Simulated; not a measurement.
# InPd2Er, PBE: a self-consistent calculation at fixed positions

Program: an electronic-structure code (development build), plane waves with its own PAW datasets. The cell is strained, with displaced atoms. It was generated, and needn't be a real material.

## Input

Lengths are in Å, energies in eV and positions fractional. Keys for the starting density, mixing and convergence are left out.

```yaml
crystal:
  lattice:
    - [-0.015373, 3.382054, 3.368347]
    - [3.444186, 0.060443, 3.292531]
    - [3.48497, 3.347021, 0.019659]
  atoms:
    - { symbol: In, position: [0.998485, 0.984556, 0.018794] }
    - { symbol: Pd, position: [0.220518, 0.251263, 0.213306] }
    - { symbol: Pd, position: [0.724203, 0.727299, 0.76171] }
    - { symbol: Er, position: [0.510584, 0.491033, 0.476772] }
kpoints:
  mp_grid: { grid: [5, 5, 5], shift: [0.5, 0.0, 0.0] }
magnetization:
  spin_polarized: true
scf:
  occupations: { method: methfessel_paxton, width: 0.0512 }
hamiltonian:
  pseudopotentials: { kind: paw }
  xc: pbe
basis:
  ecutwfc: 420
```

## Result

- Free energy: -31633.5512 eV per cell, -7908.3878 eV per atom (its zero depends on the PAW datasets)
- Energy extrapolated to zero smearing: -31633.5518 eV per cell
- Valence electrons: 71
- k-points at the start of the run: 63
- Spin: collinear
- Total spin moment of the cell: about 2.7 μB

Electrons near each atom are the smooth valence density's integral over a sphere (radii in Å: In 1.40, Pd 1.40, Er 1.40). The spheres may overlap, only waves up to 11 Å⁻¹ are summed, and the values aren't ionic charges. The spin moments are the program's own, from other spheres that don't overlap.

| Atom | Electrons | Spin moment, μB |
|---|---|---|
| In 1 | 11.56 | 0.00 |
| Pd 2 | 17.33 | 0.01 |
| Pd 3 | 17.31 | 0.01 |
| Er 4 | 20.02 | 2.65 |

Long-wave Fourier components of the smooth valence density, as its integral over the cell times exp(-iG·r), in electrons:

| h k l | d, Å | Re | Im |
|---|---|---|---|
| 1 0 0 | 3.945 | -7.20 | 1.26 |
| 1 1 1 | 3.922 | -9.73 | -3.14 |
| 0 0 1 | 3.887 | -3.23 | -3.18 |
| 0 1 0 | 3.826 | -9.57 | -0.19 |
| 0 1 1 | 3.472 | -1.61 | -0.77 |
| 1 0 1 | 3.333 | -0.53 | -5.90 |
| 1 1 0 | 3.319 | -0.82 | -5.29 |
| 1 0 -1 | 2.420 | 36.7 | -0.03 |
| 1 1 2 | 2.414 | 34.7 | 9.76 |
| 1 -1 0 | 2.395 | 36.6 | -0.03 |
| 2 1 1 | 2.387 | 34.4 | 9.64 |
| 1 2 1 | 2.379 | 35.0 | 9.85 |
| 0 1 -1 | 2.319 | 35.0 | -0.02 |
| 1 -1 -1 | 2.088 | -4.23 | 3.01 |

This state isn't known to be the ground state. An open f shell has many self-consistent states, and a run often ends in a higher one.
